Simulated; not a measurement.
# Cr, BLYP: a self-consistent calculation at fixed positions

Program: an electronic-structure code (development build), plane waves with its own PAW datasets. The system is an isolated atom, molecule or cluster in a periodic box.

## Input

Lengths are in Å, energies in eV and positions fractional. Keys for the starting density, mixing and convergence are left out.

```yaml
crystal:
  lattice:
    - [7.87745, 0.0, 0.0]
    - [0.0, 7.884916, 0.0]
    - [0.0, 0.0, 7.225775]
  atoms:
    - { symbol: Cr, position: [0.5, 0.5, 0.5], spin: 6.0 }
kpoints:
  mp_grid: { grid: [1, 1, 1], shift: [0.0, 0.0, 0.0] }
magnetization:
  spin_polarized: true
scf:
  occupations: { method: gaussian, width: 0.016 }
hamiltonian:
  pseudopotentials: { kind: paw }
  xc: blyp
basis:
  ecutwfc: 420
```

## Result

- Free energy: -3381.0970 eV per cell, -3381.0970 eV per atom (its zero depends on the PAW datasets)
- Energy extrapolated to zero smearing: -3381.0970 eV per cell
- Valence electrons: 14
- k-points at the start of the run: 1
- Spin: collinear
- Total spin moment of the cell: about 6.0 μB

Electrons near each atom are the smooth valence density's integral over a sphere (radii in Å: Cr 1.40). The spheres may overlap, only waves up to 11 Å⁻¹ are summed, and the values aren't ionic charges. The spin moments are the program's own, from other spheres that don't overlap.

| Atom | Electrons | Spin moment, μB |
|---|---|---|
| Cr 1 | 12.76 | 5.93 |

Long-wave Fourier components of the smooth valence density, as its integral over the cell times exp(-iG·r), in electrons:

| h k l | d, Å | Re | Im |
|---|---|---|---|
| 0 1 0 | 7.885 | -13.0 | 0.00 |
| 1 0 0 | 7.877 | -13.0 | 0.00 |
| 0 0 1 | 7.226 | -12.8 | 0.00 |
| 1 1 0 | 5.573 | 12.2 | 0.00 |
| 1 -1 0 | 5.573 | 12.2 | 0.00 |
| 0 1 1 | 5.327 | 12.0 | 0.00 |
| 0 1 -1 | 5.327 | 12.0 | 0.00 |
| 1 0 1 | 5.325 | 12.0 | 0.00 |
| 1 0 -1 | 5.325 | 12.0 | 0.00 |
| 1 1 1 | 4.413 | -11.4 | 0.00 |
| 1 1 -1 | 4.413 | -11.4 | 0.00 |
| 1 -1 1 | 4.413 | -11.4 | 0.00 |
| 1 -1 -1 | 4.413 | -11.4 | 0.00 |
| 0 2 0 | 3.942 | 10.9 | 0.00 |

This state isn't known to be the ground state.
